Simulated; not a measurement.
# Ir4B4Ba2, PBE: a self-consistent calculation at fixed positions

Program: an electronic-structure code (development build), plane waves with its own PAW datasets. The cell is disordered. It was generated, and needn't be a real material.

## Input

Lengths are in Å, energies in eV and positions fractional. Keys for the starting density, mixing and convergence are left out.

```yaml
crystal:
  lattice:
    - [5.708136, -1.028364, 0.364874]
    - [0.442505, 5.793794, 0.073893]
    - [0.314093, 0.933584, 5.718102]
  atoms:
    - { symbol: Ir, position: [0.682581, 0.433482, 0.51026] }
    - { symbol: Ir, position: [0.039329, 0.77287, 0.388373] }
    - { symbol: Ir, position: [0.215266, 0.272386, 0.621808] }
    - { symbol: Ir, position: [0.807793, 0.392739, 0.944474] }
    - { symbol: B, position: [0.481128, 0.165839, 0.884748] }
    - { symbol: B, position: [0.478352, 0.413129, 0.191054] }
    - { symbol: B, position: [0.757544, 0.775206, 0.969646] }
    - { symbol: B, position: [0.98183, 0.054958, 0.963302] }
    - { symbol: Ba, position: [0.267243, 0.719167, 0.895337] }
    - { symbol: Ba, position: [0.563921, 0.960142, 0.33501] }
kpoints:
  mp_grid: { grid: [3, 3, 3], shift: [0.5, 0.5, 0.5] }
magnetization:
  spin_polarized: false
scf:
  occupations: { method: fermi_dirac }
  lower_state_search: "off"
hamiltonian:
  pseudopotentials: { kind: paw }
  xc: pbe
basis:
  ecutwfc: 420
```

## Result

- Free energy: -60254.3995 eV per cell, -6025.4399 eV per atom (its zero depends on the PAW datasets)
- Energy extrapolated to zero smearing: -60254.2488 eV per cell
- Valence electrons: 100
- k-points at the start of the run: 14
- Spin: not polarised

Electrons near each atom are the smooth valence density's integral over a sphere (radii in Å: Ir 1.40, B 1.15, Ba 1.40). The spheres may overlap, only waves up to 11 Å⁻¹ are summed, and the values aren't ionic charges.

| Atom | Electrons |
|---|---|
| Ir 1 | 15.80 |
| Ir 2 | 15.68 |
| Ir 3 | 15.64 |
| Ir 4 | 15.93 |
| B 5 | 2.45 |
| B 6 | 2.44 |
| B 7 | 2.41 |
| B 8 | 2.49 |
| Ba 9 | 7.55 |
| Ba 10 | 7.55 |

Long-wave Fourier components of the smooth valence density, as its integral over the cell times exp(-iG·r), in electrons:

| h k l | d, Å | Re | Im |
|---|---|---|---|
| 1 0 0 | 5.749 | 6.86 | 6.77 |
| 0 1 0 | 5.679 | -17.1 | -7.87 |
| 0 0 1 | 5.678 | -13.1 | 5.09 |
| 0 1 1 | 4.455 | 19.1 | -9.08 |
| 1 -1 0 | 4.303 | -5.40 | -24.2 |
| 1 0 1 | 4.274 | 6.65 | 7.52 |
| 1 0 -1 | 3.840 | -6.10 | 7.26 |
| 1 1 0 | 3.820 | 5.67 | -5.47 |
| 0 1 -1 | 3.685 | -15.6 | 8.26 |
| 1 -1 -1 | 3.537 | -9.03 | 6.82 |
| 1 1 1 | 3.506 | 17.1 | -12.9 |
| 1 -1 1 | 3.331 | -19.4 | 14.5 |
| 1 1 -1 | 2.915 | -6.62 | -3.39 |
| 2 0 0 | 2.874 | -12.3 | -9.98 |

This state isn't known to be the ground state.
